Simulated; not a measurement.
# Er3Bi, PBEsol: a self-consistent calculation at fixed positions

Program: an electronic-structure code (development build), plane waves with its own PAW datasets. The cell is a known structure type with other elements put in, at an estimated volume. It was generated, and needn't be a real material.

## Input

Lengths are in Å, energies in eV and positions fractional. Keys for the starting density, mixing and convergence are left out.

```yaml
crystal:
  lattice:
    - [4.78003778, 0.0, 0.0]
    - [0.0, 4.78003778, 0.0]
    - [0.0, 0.0, 4.78003778]
  atoms:
    - { symbol: Er, position: [0.0, 0.5, 0.5] }
    - { symbol: Er, position: [0.5, 0.0, 0.5] }
    - { symbol: Er, position: [0.5, 0.5, 0.0] }
    - { symbol: Bi, position: [0.0, 0.0, 0.0] }
kpoints:
  mp_grid: { grid: [4, 4, 4], shift: [0.0, 0.0, 0.0] }
magnetization:
  spin_polarized: false
scf:
  occupations: { method: fermi_dirac }
  lower_state_search: "off"
hamiltonian:
  pseudopotentials: { kind: paw }
  xc: pbesol
basis:
  ecutwfc: 420
```

## Result

- Free energy: -48161.8397 eV per cell, -12040.4599 eV per atom (its zero depends on the PAW datasets)
- Energy extrapolated to zero smearing: -48161.0722 eV per cell
- Valence electrons: 81
- k-points at the start of the run: 10
- Spin: not polarised

Electrons near each atom are the smooth valence density's integral over a sphere (radii in Å: Er 1.40, Bi 1.40). The spheres may overlap, only waves up to 11 Å⁻¹ are summed, and the values aren't ionic charges.

| Atom | Electrons |
|---|---|
| Er 1 | 20.10 |
| Er 2 | 20.10 |
| Er 3 | 20.10 |
| Bi 4 | 13.00 |

Long-wave Fourier components of the smooth valence density, as its integral over the cell times exp(-iG·r), in electrons:

| h k l | d, Å | Re | Im |
|---|---|---|---|
| 0 0 1 | 4.780 | -6.86 | 0.00 |
| 0 1 0 | 4.780 | -6.86 | 0.00 |
| 1 0 0 | 4.780 | -6.86 | 0.00 |
| 0 1 1 | 3.380 | -6.60 | 0.00 |
| 0 1 -1 | 3.380 | -6.60 | 0.00 |
| 1 0 1 | 3.380 | -6.60 | 0.00 |
| 1 0 -1 | 3.380 | -6.60 | 0.00 |
| 1 1 0 | 3.380 | -6.60 | 0.00 |
| 1 -1 0 | 3.380 | -6.60 | 0.00 |
| 1 1 1 | 2.760 | 48.4 | 0.00 |
| 1 1 -1 | 2.760 | 48.4 | 0.00 |
| 1 -1 1 | 2.760 | 48.4 | 0.00 |
| 1 -1 -1 | 2.760 | 48.4 | 0.00 |
| 0 0 2 | 2.390 | 42.8 | 0.00 |

This state isn't known to be the ground state.
